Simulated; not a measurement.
# V4Zr2, PBE: a self-consistent calculation at fixed positions

Program: an electronic-structure code (development build), plane waves with its own PAW datasets. The cell is a slab in vacuum. It was generated, and needn't be a real material.

## Input

Lengths are in Å, energies in eV and positions fractional. Keys for the starting density, mixing and convergence are left out.

```yaml
crystal:
  lattice:
    - [5.339542, 0.0, 0.0]
    - [-0.093632, -5.439372, 0.0]
    - [0.0, 0.0, 16.718321]
  atoms:
    - { symbol: V, position: [0.063423, 0.200442, 0.192958] }
    - { symbol: V, position: [0.818586, 0.948744, 0.087825] }
    - { symbol: V, position: [0.808596, 0.44256, 0.085404] }
    - { symbol: V, position: [0.561631, 0.210741, 0.196616] }
    - { symbol: Zr, position: [0.327521, 0.711226, 0.140238] }
    - { symbol: Zr, position: [0.305822, 0.187086, 0.026937] }
kpoints:
  mp_grid: { grid: [4, 4, 1], shift: [0.0, 0.0, 0.0] }
magnetization:
  spin_polarized: false
scf:
  occupations: { method: fermi_dirac }
  lower_state_search: "off"
hamiltonian:
  pseudopotentials: { kind: paw }
  xc: pbe
basis:
  ecutwfc: 420
```

## Result

- Free energy: -20007.9877 eV per cell, -3334.6646 eV per atom (its zero depends on the PAW datasets)
- Energy extrapolated to zero smearing: -20007.7628 eV per cell
- Valence electrons: 76
- k-points at the start of the run: 10
- Spin: not polarised

Electrons near each atom are the smooth valence density's integral over a sphere (radii in Å: V 1.40, Zr 1.40). The spheres may overlap, only waves up to 11 Å⁻¹ are summed, and the values aren't ionic charges.

| Atom | Electrons |
|---|---|
| V 1 | 12.00 |
| V 2 | 11.98 |
| V 3 | 11.97 |
| V 4 | 11.97 |
| Zr 5 | 9.83 |
| Zr 6 | 9.83 |

Long-wave Fourier components of the smooth valence density, as its integral over the cell times exp(-iG·r), in electrons:

| h k l | d, Å | Re | Im |
|---|---|---|---|
| 0 0 1 | 16.718 | 49.5 | -48.3 |
| 0 0 2 | 8.359 | 0.75 | -51.4 |
| 0 0 3 | 5.573 | -21.0 | -20.6 |
| 0 1 0 | 5.439 | 7.56 | -21.1 |
| 1 0 0 | 5.339 | 1.12 | 3.57 |
| 0 1 1 | 5.173 | -10.4 | -15.0 |
| 0 1 -1 | 5.173 | 18.7 | -5.37 |
| 1 0 1 | 5.086 | 4.40 | 3.27 |
| 1 0 -1 | 5.086 | -0.92 | 4.22 |
| 0 1 2 | 4.559 | -9.17 | 2.99 |
| 0 1 -2 | 4.559 | 6.91 | 9.36 |
| 1 0 2 | 4.499 | 8.78 | 0.24 |
| 1 0 -2 | 4.499 | -4.64 | 5.44 |
| 0 0 4 | 4.180 | -9.58 | 1.20 |

This state isn't known to be the ground state.
